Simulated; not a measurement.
# Pt3Sb4Mn4, PBE: a self-consistent calculation at fixed positions

Program: an electronic-structure code (development build), plane waves with its own PAW datasets. The cell is a crystal's, with a point defect. It was generated, and needn't be a real material.

## Input

Lengths are in Å, energies in eV and positions fractional. Keys for the starting density, mixing and convergence are left out.

```yaml
crystal:
  lattice:
    - [-2.959023, 5.976627, 2.93315]
    - [3.08965, -3.213882, 6.448062]
    - [3.174048, 3.136317, -0.080982]
  atoms:
    - { symbol: Pt, position: [0.154474, 0.186072, 0.439233] }
    - { symbol: Pt, position: [0.643073, 0.946172, 0.17395] }
    - { symbol: Pt, position: [0.618054, 0.44545, 0.682852] }
    - { symbol: Sb, position: [0.01108, 0.979777, 0.994081] }
    - { symbol: Sb, position: [0.975551, 0.483215, 0.553864] }
    - { symbol: Sb, position: [0.528732, 0.748521, 0.711551] }
    - { symbol: Sb, position: [0.483135, 0.248041, 0.257136] }
    - { symbol: Mn, position: [0.273277, 0.375339, 0.879272] }
    - { symbol: Mn, position: [0.27064, 0.864473, 0.353623] }
    - { symbol: Mn, position: [0.77532, 0.120857, 0.658618] }
    - { symbol: Mn, position: [0.758953, 0.637587, 0.107071] }
kpoints:
  mp_grid: { grid: [3, 3, 4], shift: [0.0, 0.0, 0.0] }
magnetization:
  spin_polarized: false
scf:
  occupations: { method: fermi_dirac }
  lower_state_search: "off"
hamiltonian:
  pseudopotentials: { kind: paw }
  xc: pbe
basis:
  ecutwfc: 420
```

## Result

- Free energy: -79094.2969 eV per cell, -7190.3906 eV per atom (its zero depends on the PAW datasets)
- Energy extrapolated to zero smearing: -79093.7350 eV per cell
- Valence electrons: 174
- k-points at the start of the run: 19
- Spin: not polarised

Electrons near each atom are the smooth valence density's integral over a sphere (radii in Å: Pt 1.40, Sb 1.40, Mn 1.40). The spheres may overlap, only waves up to 11 Å⁻¹ are summed, and the values aren't ionic charges.

| Atom | Electrons |
|---|---|
| Pt 1 | 17.28 |
| Pt 2 | 17.17 |
| Pt 3 | 17.27 |
| Sb 4 | 13.10 |
| Sb 5 | 13.12 |
| Sb 6 | 13.14 |
| Sb 7 | 13.39 |
| Mn 8 | 14.29 |
| Mn 9 | 14.04 |
| Mn 10 | 14.23 |
| Mn 11 | 14.17 |

Long-wave Fourier components of the smooth valence density, as its integral over the cell times exp(-iG·r), in electrons:

| h k l | d, Å | Re | Im |
|---|---|---|---|
| 0 1 0 | 7.729 | 6.87 | -13.3 |
| 1 0 0 | 6.897 | -13.6 | 12.4 |
| 1 -1 0 | 5.630 | 22.3 | 3.08 |
| 1 1 0 | 4.769 | -8.99 | -11.7 |
| 0 0 1 | 4.283 | -10.3 | 0.37 |
| 1 0 1 | 4.205 | -14.6 | 11.6 |
| 0 2 0 | 3.865 | 7.96 | 11.5 |
| 1 -1 1 | 3.818 | 5.31 | 7.60 |
| 0 1 1 | 3.786 | 12.9 | -11.9 |
| 0 1 -1 | 3.707 | -3.37 | 41.8 |
| 1 -2 0 | 3.638 | -4.43 | 38.4 |
| 1 1 1 | 3.581 | -1.53 | 44.2 |
| 2 0 0 | 3.449 | -11.6 | -24.2 |
| 2 -1 0 | 3.363 | -2.11 | -7.87 |

This state isn't known to be the ground state.
